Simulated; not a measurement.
# Zr2Sn4, r2SCAN with spin-orbit coupling: a self-consistent calculation at fixed positions

Program: an electronic-structure code (development build), plane waves with its own PAW datasets. The cell is a known structure type with other elements put in, at an estimated volume. It was generated, and needn't be a real material.

## Input

Lengths are in Å, energies in eV and positions fractional. Keys for the starting density, mixing and convergence are left out.

```yaml
crystal:
  lattice:
    - [0.0, 0.0, 5.500329]
    - [3.369142, -3.369142, 2.750164]
    - [3.369142, 3.369142, -2.750164]
  atoms:
    - { symbol: Zr, position: [0.25, 0.0, 0.0] }
    - { symbol: Zr, position: [0.75, 0.0, 0.0] }
    - { symbol: Sn, position: [0.659, 0.5, 0.818] }
    - { symbol: Sn, position: [0.159, 0.182, 0.5] }
    - { symbol: Sn, position: [0.341, 0.5, 0.182] }
    - { symbol: Sn, position: [0.841, 0.818, 0.5] }
kpoints:
  mp_grid: { grid: [4, 4, 4], shift: [0.0, 0.5, 0.5] }
magnetization:
  noncollinear: true
  spin_orbit: true
scf:
  occupations: { method: fermi_dirac }
hamiltonian:
  pseudopotentials: { kind: paw_fr }
  xc: r2scan
basis:
  ecutwfc: 500
```

## Result

- Free energy: -32493.4607 eV per cell, -5415.5768 eV per atom (its zero depends on the PAW datasets)
- Energy extrapolated to zero smearing: -32493.3905 eV per cell
- Valence electrons: 80
- k-points at the start of the run: 64 (the crystal's symmetry wasn't imposed)
- Spin: spinor wavefunctions, with every site's spin moment under 0.01 μB

Electrons near each atom are the smooth valence density's integral over a sphere (radii in Å: Zr 1.40, Sn 1.40). The spheres may overlap, only waves up to 11 Å⁻¹ are summed, and the values aren't ionic charges.

| Atom | Electrons |
|---|---|
| Zr 1 | 10.45 |
| Zr 2 | 10.45 |
| Sn 3 | 12.45 |
| Sn 4 | 12.45 |
| Sn 5 | 12.45 |
| Sn 6 | 12.45 |

Long-wave Fourier components of the smooth valence density, as its integral over the cell times exp(-iG·r), in electrons:

| h k l | d, Å | Re | Im |
|---|---|---|---|
| 0 0 1 | 4.765 | 4.93 | 0.00 |
| 0 1 0 | 4.765 | 4.93 | 0.00 |
| 0 1 1 | 3.369 | -1.29 | 0.00 |
| 0 1 -1 | 3.369 | -1.29 | 0.00 |
| 2 1 -1 | 2.750 | 19.8 | 0.00 |
| 1 0 1 | 2.643 | -22.2 | 0.00 |
| 1 -1 0 | 2.643 | 22.2 | 0.00 |
| 1 -1 -1 | 2.643 | -22.2 | 0.00 |
| 1 1 1 | 2.643 | 22.2 | 0.00 |
| 1 0 -2 | 2.643 | 22.2 | 0.00 |
| 1 2 0 | 2.643 | -22.2 | 0.00 |
| 1 1 -2 | 2.643 | -22.2 | 0.00 |
| 1 2 -1 | 2.643 | 22.2 | 0.00 |
| 0 0 2 | 2.382 | 13.0 | 0.00 |

This state isn't known to be the ground state.
